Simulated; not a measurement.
# B8Rh10Ca4, a composed functional: a self-consistent calculation at fixed positions

Program: an electronic-structure code (development build), plane waves with its own PAW datasets. The cell is strained, with displaced atoms. It was generated, and needn't be a real material.

## Input

Lengths are in Å, energies in eV and positions fractional. Keys for the starting density, mixing and convergence are left out.

```yaml
crystal:
  lattice:
    - [-5.366311, 4.887289, 5.669074]
    - [2.673227, -0.039047, 5.693262]
    - [2.703091, 4.965481, -0.048384]
  atoms:
    - { symbol: B, position: [0.210418, 0.013574, 0.484786] }
    - { symbol: B, position: [0.755389, 0.508324, 0.896496] }
    - { symbol: B, position: [0.40766, 0.825252, 0.907204] }
    - { symbol: B, position: [0.875883, 0.327738, 0.441749] }
    - { symbol: B, position: [0.264882, 0.450233, 0.055266] }
    - { symbol: B, position: [0.756281, 0.952634, 0.535125] }
    - { symbol: B, position: [0.124825, 0.645885, 0.567989] }
    - { symbol: B, position: [0.59282, 0.128573, 0.089837] }
    - { symbol: Rh, position: [0.111432, 0.387039, 0.340819] }
    - { symbol: Rh, position: [0.621361, 0.885833, 0.882374] }
    - { symbol: Rh, position: [0.354237, 0.095295, 0.140272] }
    - { symbol: Rh, position: [0.862231, 0.606272, 0.606328] }
    - { symbol: Rh, position: [0.255641, 0.743147, 0.776582] }
    - { symbol: Rh, position: [0.747157, 0.242354, 0.311046] }
    - { symbol: Ca, position: [0.082929, 0.19262, 0.949113] }
    - { symbol: Ca, position: [0.58164, 0.693092, 0.416868] }
    - { symbol: Ca, position: [0.447982, 0.29346, 0.538633] }
    - { symbol: Ca, position: [0.947697, 0.779321, 0.05256] }
    - { symbol: Rh, position: [0.010286, 0.027835, 0.515279] }
    - { symbol: Rh, position: [0.496411, 0.479468, 0.033363] }
    - { symbol: Rh, position: [0.246685, 0.727709, 0.268179] }
    - { symbol: Rh, position: [0.754247, 0.268333, 0.749494] }
kpoints:
  mp_grid: { grid: [2, 3, 3], shift: [0.0, 0.0, 0.5] }
magnetization:
  spin_polarized: false
scf:
  occupations: { method: methfessel_paxton, width: 0.0484 }
  lower_state_search: "off"
hamiltonian:
  pseudopotentials: { kind: paw }
  xc: { exchange: { rpw86: 0.34, rpbe: 0.66 }, correlation: pbe }
basis:
  ecutwfc: 420
```

## Result

- Free energy: -72798.5479 eV per cell, -3309.0249 eV per atom (its zero depends on the PAW datasets)
- Energy extrapolated to zero smearing: -72798.5481 eV per cell
- Valence electrons: 234
- k-points at the start of the run: 10
- Spin: not polarised

Electrons near each atom are the smooth valence density's integral over a sphere (radii in Å: B 1.15, Rh 1.40, Ca 1.40). The spheres may overlap, only waves up to 11 Å⁻¹ are summed, and the values aren't ionic charges.

| Atom | Electrons |
|---|---|
| B 1 | 3.40 |
| B 2 | 3.43 |
| B 3 | 3.18 |
| B 4 | 4.11 |
| B 5 | 3.12 |
| B 6 | 2.97 |
| B 7 | 3.01 |
| B 8 | 2.93 |
| Rh 9 | 16.72 |
| Rh 10 | 16.65 |
| Rh 11 | 16.62 |
| Rh 12 | 16.89 |
| Rh 13 | 16.81 |
| Rh 14 | 16.95 |
| Ca 15 | 8.58 |
| Ca 16 | 8.58 |
| Ca 17 | 8.57 |
| Ca 18 | 8.52 |
| Rh 19 | 16.99 |
| Rh 20 | 16.63 |
| Rh 21 | 16.73 |
| Rh 22 | 16.98 |

Long-wave Fourier components of the smooth valence density, as its integral over the cell times exp(-iG·r), in electrons:

| h k l | d, Å | Re | Im |
|---|---|---|---|
| 1 0 0 | 8.690 | 1.04 | -1.14 |
| 0 1 0 | 5.926 | -3.86 | -3.44 |
| 1 1 0 | 5.699 | 25.5 | -6.89 |
| 0 0 1 | 5.502 | -4.82 | -6.53 |
| 1 0 1 | 4.955 | -61.4 | -9.65 |
| 1 1 1 | 4.495 | -2.29 | 8.21 |
| 1 0 -1 | 4.392 | -7.88 | -12.8 |
| 1 -1 0 | 4.358 | -18.5 | -0.59 |
| 0 1 1 | 4.355 | -11.4 | 11.1 |
| 2 0 0 | 4.345 | -17.2 | -4.89 |
| 2 1 0 | 4.096 | 0.49 | -7.95 |
| 0 1 -1 | 3.771 | 22.6 | 2.96 |
| 2 1 1 | 3.708 | 17.8 | 13.6 |
| 2 0 1 | 3.654 | 0.55 | -5.72 |

This state isn't known to be the ground state.
